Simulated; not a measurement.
# Mo4Zr2, r2SCAN with spin-orbit coupling: a self-consistent calculation at fixed positions

Program: an electronic-structure code (development build), plane waves with its own PAW datasets. The cell is a known structure type with other elements put in, at an estimated volume. It was generated, and needn't be a real material.

## Input

Lengths are in Å, energies in eV and positions fractional. Keys for the starting density, mixing and convergence are left out.

```yaml
crystal:
  lattice:
    - [0.0, 3.755268, 3.755268]
    - [3.755268, 0.0, 3.755268]
    - [3.755268, 3.755268, 0.0]
  atoms:
    - { symbol: Mo, position: [0.625, 0.625, 0.625] }
    - { symbol: Mo, position: [0.125, 0.625, 0.625] }
    - { symbol: Mo, position: [0.625, 0.625, 0.125] }
    - { symbol: Mo, position: [0.625, 0.125, 0.625] }
    - { symbol: Zr, position: [0.0, 0.0, 0.0] }
    - { symbol: Zr, position: [0.25, 0.25, 0.25] }
kpoints:
  mp_grid: { grid: [4, 4, 4], shift: [0.0, 0.0, 0.0] }
magnetization:
  noncollinear: true
  spin_orbit: true
scf:
  occupations: { method: cold, width: 0.0189 }
hamiltonian:
  pseudopotentials: { kind: paw_fr }
  xc: r2scan
basis:
  ecutwfc: 500
```

## Result

- Free energy: -28228.3105 eV per cell, -4704.7184 eV per atom (its zero depends on the PAW datasets)
- Energy extrapolated to zero smearing: -28228.3105 eV per cell
- Valence electrons: 80
- k-points at the start of the run: 8
- Spin: spinor wavefunctions, with every site's spin moment under 0.01 μB

Electrons near each atom are the smooth valence density's integral over a sphere (radii in Å: Mo 1.40, Zr 1.40). The spheres may overlap, only waves up to 11 Å⁻¹ are summed, and the values aren't ionic charges.

| Atom | Electrons |
|---|---|
| Mo 1 | 12.94 |
| Mo 2 | 12.94 |
| Mo 3 | 12.94 |
| Mo 4 | 12.94 |
| Zr 5 | 10.01 |
| Zr 6 | 10.01 |

Long-wave Fourier components of the smooth valence density, as its integral over the cell times exp(-iG·r), in electrons:

| h k l | d, Å | Re | Im |
|---|---|---|---|
| 0 1 0 | 4.336 | -6.36 | 6.36 |
| 1 0 0 | 4.336 | -6.36 | 6.36 |
| 0 0 1 | 4.336 | -6.36 | 6.36 |
| 1 1 1 | 4.336 | -6.36 | -6.36 |
| 1 -1 0 | 2.655 | 10.1 | 0.00 |
| 1 2 1 | 2.655 | 10.1 | 0.00 |
| 2 1 1 | 2.655 | 10.1 | 0.00 |
| 0 1 -1 | 2.655 | 10.1 | 0.00 |
| 1 0 -1 | 2.655 | 10.1 | 0.00 |
| 1 1 2 | 2.655 | 10.1 | 0.00 |
| 0 2 1 | 2.264 | 11.5 | 11.5 |
| 2 0 1 | 2.264 | 11.5 | 11.5 |
| 2 2 1 | 2.264 | 11.5 | -11.5 |
| 1 1 -1 | 2.264 | 11.5 | -11.5 |

This state isn't known to be the ground state.
